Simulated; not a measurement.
# SmGeO3, r2SCAN: a self-consistent calculation at fixed positions

Program: an electronic-structure code (development build), plane waves with its own PAW datasets. The cell is a known structure type with other elements put in, then strained and with its atoms displaced. It was generated, and needn't be a real material.

## Input

Lengths are in Å, energies in eV and positions fractional. Keys for the starting density, mixing and convergence are left out.

```yaml
crystal:
  lattice:
    - [3.63125, -0.012761, -0.004554]
    - [-0.012761, 3.653377, 0.006941]
    - [-0.004554, 0.006941, 3.655041]
  atoms:
    - { symbol: Sm, position: [0.001447, 0.99768, 0.996278] }
    - { symbol: Ge, position: [0.475476, 0.490885, 0.503053] }
    - { symbol: O, position: [0.997133, 0.486972, 0.503665] }
    - { symbol: O, position: [0.518024, 0.983486, 0.483076] }
    - { symbol: O, position: [0.511432, 0.484509, 0.986063] }
kpoints:
  mp_grid: { grid: [5, 5, 5], shift: [0.0, 0.5, 0.5] }
magnetization:
  spin_polarized: false
scf:
  occupations: { method: methfessel_paxton, width: 0.0656 }
hamiltonian:
  pseudopotentials: { kind: paw }
  xc: r2scan
basis:
  ecutwfc: 500
```

## Result

- Free energy: -14265.1155 eV per cell, -2853.0231 eV per atom (its zero depends on the PAW datasets)
- Energy extrapolated to zero smearing: -14265.1158 eV per cell
- Valence electrons: 48
- k-points at the start of the run: 63
- Spin: not polarised

Electrons near each atom are the smooth valence density's integral over a sphere (radii in Å: Sm 1.40, Ge 1.40, O 0.95). The spheres may overlap, only waves up to 11 Å⁻¹ are summed, and the values aren't ionic charges.

| Atom | Electrons |
|---|---|
| Sm 1 | 14.00 |
| Ge 2 | 15.46 |
| O 3 | 5.97 |
| O 4 | 5.93 |
| O 5 | 5.94 |

Long-wave Fourier components of the smooth valence density, as its integral over the cell times exp(-iG·r), in electrons:

| h k l | d, Å | Re | Im |
|---|---|---|---|
| 0 0 1 | 3.655 | -5.06 | 0.47 |
| 0 1 0 | 3.653 | -5.05 | -0.83 |
| 1 0 0 | 3.631 | -4.91 | -0.69 |
| 0 1 1 | 2.589 | 12.3 | -0.76 |
| 1 -1 0 | 2.584 | 12.2 | 1.13 |
| 1 0 -1 | 2.579 | 12.0 | 0.87 |
| 0 1 -1 | 2.579 | 12.1 | 1.00 |
| 1 0 1 | 2.573 | 12.0 | 1.21 |
| 1 1 0 | 2.566 | 11.9 | 1.61 |
| 1 -1 -1 | 2.115 | 7.81 | -3.23 |
| 1 -1 1 | 2.106 | 7.97 | -1.54 |
| 1 1 1 | 2.101 | 8.04 | -0.36 |
| 1 1 -1 | 2.099 | 8.08 | -2.04 |
| 0 0 2 | 1.827 | 19.2 | 0.87 |

This state isn't known to be the ground state.
